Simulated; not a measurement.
# MgCl2O2H4, PBE: a self-consistent calculation at fixed positions

Program: an electronic-structure code (development build), plane waves with its own PAW datasets. The cell is disordered. It was generated, and needn't be a real material.

## Input

Lengths are in Å, energies in eV and positions fractional. Keys for the starting density, mixing and convergence are left out.

```yaml
crystal:
  lattice:
    - [5.33521, 0.701057, -0.271207]
    - [0.312472, 4.151266, 0.903151]
    - [0.361819, 0.634602, 5.553748]
  atoms:
    - { symbol: Mg, position: [0.066281, 0.300446, 0.730047] }
    - { symbol: Cl, position: [0.288934, 0.898395, 0.27143] }
    - { symbol: Cl, position: [0.605248, 0.115205, 0.539513] }
    - { symbol: O, position: [0.503231, 0.338794, 0.974219] }
    - { symbol: O, position: [0.73326, 0.717223, 0.971108] }
    - { symbol: H, position: [0.265272, 0.392948, 0.305438] }
    - { symbol: H, position: [0.871275, 0.946529, 0.27666] }
    - { symbol: H, position: [0.017721, 0.396689, 0.151512] }
    - { symbol: H, position: [0.349969, 0.746494, 0.695365] }
kpoints:
  mp_grid: { grid: [4, 5, 4], shift: [0.0, 0.0, 0.5] }
magnetization:
  spin_polarized: false
scf:
  occupations: { method: fermi_dirac }
  lower_state_search: "off"
hamiltonian:
  pseudopotentials: { kind: paw }
  xc: pbe
basis:
  ecutwfc: 420
```

## Result

- Free energy: -5267.9421 eV per cell, -585.3269 eV per atom (its zero depends on the PAW datasets)
- Energy extrapolated to zero smearing: -5267.8667 eV per cell
- Valence electrons: 40
- k-points at the start of the run: 40
- Spin: not polarised

Electrons near each atom are the smooth valence density's integral over a sphere (radii in Å: Mg 1.40, Cl 1.28, O 0.95, H 0.66). The spheres may overlap, only waves up to 11 Å⁻¹ are summed, and the values aren't ionic charges.

| Atom | Electrons |
|---|---|
| Mg 1 | 8.40 |
| Cl 2 | 6.02 |
| Cl 3 | 6.05 |
| O 4 | 5.21 |
| O 5 | 5.20 |
| H 6 | 0.46 |
| H 7 | 0.39 |
| H 8 | 0.44 |
| H 9 | 0.44 |

Long-wave Fourier components of the smooth valence density, as its integral over the cell times exp(-iG·r), in electrons:

| h k l | d, Å | Re | Im |
|---|---|---|---|
| 0 0 1 | 5.294 | 3.44 | 4.57 |
| 1 0 0 | 5.288 | -3.40 | -0.74 |
| 0 1 0 | 3.955 | 0.54 | -6.88 |
| 0 1 1 | 3.821 | 1.85 | -1.63 |
| 1 0 -1 | 3.809 | 0.41 | -1.28 |
| 1 0 1 | 3.677 | -4.64 | 8.26 |
| 1 1 0 | 3.502 | -6.11 | -2.15 |
| 1 1 1 | 3.359 | 0.27 | -6.37 |
| 1 -1 0 | 2.913 | 1.30 | 1.79 |
| 1 -1 -1 | 2.888 | 16.9 | -7.00 |
| 0 1 -1 | 2.765 | -13.1 | 6.98 |
| 0 0 2 | 2.647 | -0.59 | 0.13 |
| 2 0 0 | 2.644 | 2.44 | -6.45 |
| 0 1 2 | 2.631 | -3.89 | 2.53 |

This state isn't known to be the ground state.
